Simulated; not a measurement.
# Hf2N2Br2, PBEsol: a self-consistent calculation at fixed positions

Program: an electronic-structure code (development build), plane waves with its own PAW datasets. The cell is a known structure type with other elements put in, at an estimated volume. It was generated, and needn't be a real material.

## Input

Lengths are in Å, energies in eV and positions fractional. Keys for the starting density, mixing and convergence are left out.

```yaml
crystal:
  lattice:
    - [4.250995, 0.0, 0.0]
    - [0.0, 3.698449, 0.0]
    - [0.0, 0.0, 8.986373]
  atoms:
    - { symbol: Hf, position: [0.0, 0.5, 0.095] }
    - { symbol: Hf, position: [0.5, 0.0, 0.905] }
    - { symbol: "N", position: [0.0, 0.0, 0.965] }
    - { symbol: "N", position: [0.5, 0.5, 0.035] }
    - { symbol: Br, position: [0.0, 0.0, 0.35] }
    - { symbol: Br, position: [0.5, 0.5, 0.65] }
kpoints:
  mp_grid: { grid: [4, 5, 2], shift: [0.5, 0.5, 0.5] }
magnetization:
  spin_polarized: false
scf:
  occupations: { method: fermi_dirac, width: 0.0457 }
  lower_state_search: "off"
hamiltonian:
  pseudopotentials: { kind: paw }
  xc: pbesol
basis:
  ecutwfc: 420
```

## Result

- Free energy: -37435.4456 eV per cell, -6239.2409 eV per atom (its zero depends on the PAW datasets)
- Energy extrapolated to zero smearing: -37435.4456 eV per cell
- Valence electrons: 76
- k-points at the start of the run: 6
- Spin: not polarised

Electrons near each atom are the smooth valence density's integral over a sphere (radii in Å: Hf 1.40, N 1.02, Br 1.40). The spheres may overlap, only waves up to 11 Å⁻¹ are summed, and the values aren't ionic charges.

| Atom | Electrons |
|---|---|
| Hf 1 | 24.01 |
| Hf 2 | 24.01 |
| N 3 | 4.95 |
| N 4 | 4.95 |
| Br 5 | 6.01 |
| Br 6 | 6.01 |

Long-wave Fourier components of the smooth valence density, as its integral over the cell times exp(-iG·r), in electrons:

| h k l | d, Å | Re | Im |
|---|---|---|---|
| 0 0 1 | 8.986 | 42.4 | 0.00 |
| 0 0 2 | 4.493 | 20.5 | 0.00 |
| 1 0 1 | 3.843 | 0.00 | -27.0 |
| 1 0 -1 | 3.843 | 0.00 | 27.0 |
| 0 1 1 | 3.420 | 0.00 | 16.8 |
| 0 1 -1 | 3.420 | 0.00 | -16.8 |
| 1 0 2 | 3.088 | 0.00 | -24.2 |
| 1 0 -2 | 3.088 | 0.00 | 24.2 |
| 0 0 3 | 2.995 | 3.67 | 0.00 |
| 0 1 2 | 2.856 | 0.00 | 38.9 |
| 0 1 -2 | 2.856 | 0.00 | -38.9 |
| 1 1 0 | 2.790 | -21.5 | 0.00 |
| 1 -1 0 | 2.790 | -21.5 | 0.00 |
| 1 1 1 | 2.665 | -22.8 | 0.00 |

This state isn't known to be the ground state.
